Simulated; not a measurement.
# Nb3Mn3Tl3, r2SCAN: a self-consistent calculation at fixed positions

Program: an electronic-structure code (development build), plane waves with its own PAW datasets. The cell is a known structure type with other elements put in, at an estimated volume. It was generated, and needn't be a real material.

## Input

Lengths are in Å, energies in eV and positions fractional. Keys for the starting density, mixing and convergence are left out.

```yaml
crystal:
  lattice:
    - [7.038955, 0.0, 0.0]
    - [-3.519478, 6.095915, 0.0]
    - [0.0, 0.0, 3.897975]
  atoms:
    - { symbol: Nb, position: [0.589, 0.0, 0.5] }
    - { symbol: Nb, position: [0.411, 0.411, 0.5] }
    - { symbol: Nb, position: [0.0, 0.589, 0.5] }
    - { symbol: Mn, position: [0.242, 0.0, 0.0] }
    - { symbol: Mn, position: [0.758, 0.758, 0.0] }
    - { symbol: Mn, position: [0.0, 0.242, 0.0] }
    - { symbol: Tl, position: [0.3333, 0.6667, 0.0] }
    - { symbol: Tl, position: [0.6667, 0.3333, 0.0] }
    - { symbol: Tl, position: [0.0, 0.0, 0.5] }
kpoints:
  mp_grid: { grid: [3, 3, 5], shift: [0.0, 0.0, 0.0] }
magnetization:
  spin_polarized: false
scf:
  occupations: { method: gaussian, width: 0.0152 }
  lower_state_search: "off"
hamiltonian:
  pseudopotentials: { kind: paw }
  xc: r2scan
basis:
  ecutwfc: 500
```

## Result

- Free energy: -59769.9777 eV per cell, -6641.1086 eV per atom (its zero depends on the PAW datasets)
- Energy extrapolated to zero smearing: -59769.9762 eV per cell
- Valence electrons: 123
- k-points at the start of the run: 12
- Spin: not polarised

Electrons near each atom are the smooth valence density's integral over a sphere (radii in Å: Nb 1.40, Mn 1.40, Tl 1.40). The spheres may overlap, only waves up to 11 Å⁻¹ are summed, and the values aren't ionic charges.

| Atom | Electrons |
|---|---|
| Nb 1 | 11.04 |
| Nb 2 | 11.04 |
| Nb 3 | 11.04 |
| Mn 4 | 14.42 |
| Mn 5 | 14.42 |
| Mn 6 | 14.42 |
| Tl 7 | 11.72 |
| Tl 8 | 11.72 |
| Tl 9 | 11.84 |

Long-wave Fourier components of the smooth valence density, as its integral over the cell times exp(-iG·r), in electrons:

| h k l | d, Å | Re | Im |
|---|---|---|---|
| 0 1 0 | 6.096 | 7.41 | 0.00 |
| 1 0 0 | 6.096 | 7.41 | 0.00 |
| 1 -1 0 | 6.096 | 7.40 | 0.00 |
| 0 0 1 | 3.898 | 18.9 | 0.00 |
| 1 1 0 | 3.519 | 4.14 | -6.18 |
| 1 -2 0 | 3.519 | 4.14 | -6.18 |
| 2 -1 0 | 3.519 | 4.14 | 6.18 |
| 1 0 1 | 3.284 | 2.07 | 0.00 |
| 1 0 -1 | 3.284 | 2.07 | 0.00 |
| 0 1 1 | 3.284 | 2.07 | 0.00 |
| 0 1 -1 | 3.284 | 2.07 | 0.00 |
| 1 -1 1 | 3.284 | 2.06 | 0.00 |
| 1 -1 -1 | 3.284 | 2.06 | 0.00 |
| 0 2 0 | 3.048 | 2.31 | 0.00 |

This state isn't known to be the ground state.
